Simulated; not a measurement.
# Si4O8, PBE: a self-consistent calculation at fixed positions

Program: an electronic-structure code (development build), plane waves with its own PAW datasets. The cell is a slab in vacuum. It was generated, and needn't be a real material.

## Input

Lengths are in Å, energies in eV and positions fractional. Keys for the starting density, mixing and convergence are left out.

```yaml
crystal:
  lattice:
    - [4.888102, 0.0, 0.0]
    - [-0.054847, 4.728038, 0.0]
    - [0.0, 0.0, 18.772739]
  atoms:
    - { symbol: Si, position: [0.346979, 0.364302, 0.132667] }
    - { symbol: Si, position: [0.167743, 0.879622, 0.203327] }
    - { symbol: Si, position: [0.68434, 0.700829, 0.287922] }
    - { symbol: Si, position: [0.871875, 0.138531, 0.043896] }
    - { symbol: O, position: [0.241933, 0.213387, 0.19788] }
    - { symbol: O, position: [0.33212, 0.738409, 0.290347] }
    - { symbol: O, position: [0.770721, 0.838476, 0.042633] }
    - { symbol: O, position: [0.641608, 0.283591, 0.112223] }
    - { symbol: O, position: [0.757589, 0.403975, 0.307221] }
    - { symbol: O, position: [0.85216, 0.780695, 0.224203] }
    - { symbol: O, position: [0.275222, 0.680447, 0.1305] }
    - { symbol: O, position: [0.179369, 0.237006, 0.040636] }
kpoints:
  mp_grid: { grid: [4, 4, 1], shift: [0.0, 0.5, 0.0] }
magnetization:
  spin_polarized: false
scf:
  occupations: { method: fermi_dirac }
  lower_state_search: "off"
hamiltonian:
  pseudopotentials: { kind: paw }
  xc: pbe
basis:
  ecutwfc: 420
```

## Result

- Free energy: -7084.6063 eV per cell, -590.3839 eV per atom (its zero depends on the PAW datasets)
- Energy extrapolated to zero smearing: -7084.6062 eV per cell
- Valence electrons: 64
- k-points at the start of the run: 8
- Spin: not polarised

Electrons near each atom are the smooth valence density's integral over a sphere (radii in Å: Si 1.40, O 0.95). The spheres may overlap, only waves up to 11 Å⁻¹ are summed, and the values aren't ionic charges.

| Atom | Electrons |
|---|---|
| Si 1 | 7.68 |
| Si 2 | 5.73 |
| Si 3 | 6.88 |
| Si 4 | 6.16 |
| O 5 | 6.04 |
| O 6 | 5.66 |
| O 7 | 5.77 |
| O 8 | 5.90 |
| O 9 | 5.78 |
| O 10 | 6.02 |
| O 11 | 5.93 |
| O 12 | 5.78 |

Long-wave Fourier components of the smooth valence density, as its integral over the cell times exp(-iG·r), in electrons:

| h k l | d, Å | Re | Im |
|---|---|---|---|
| 0 0 1 | 18.773 | 25.8 | -45.5 |
| 0 0 2 | 9.386 | -12.2 | -21.5 |
| 0 0 3 | 6.258 | 1.87 | -1.50 |
| 1 0 0 | 4.888 | 0.24 | -1.06 |
| 1 0 1 | 4.730 | 0.02 | -1.09 |
| 1 0 -1 | 4.730 | 3.84 | -3.68 |
| 0 1 0 | 4.728 | -2.10 | 1.46 |
| 0 0 4 | 4.693 | 5.13 | -13.3 |
| 0 1 1 | 4.585 | 8.09 | -0.71 |
| 0 1 -1 | 4.585 | 0.08 | -8.67 |
| 1 0 2 | 4.335 | -4.15 | 2.55 |
| 1 0 -2 | 4.335 | 8.28 | 2.58 |
| 0 1 2 | 4.223 | 0.62 | -11.3 |
| 0 1 -2 | 4.223 | 9.86 | -5.20 |

This state isn't known to be the ground state.
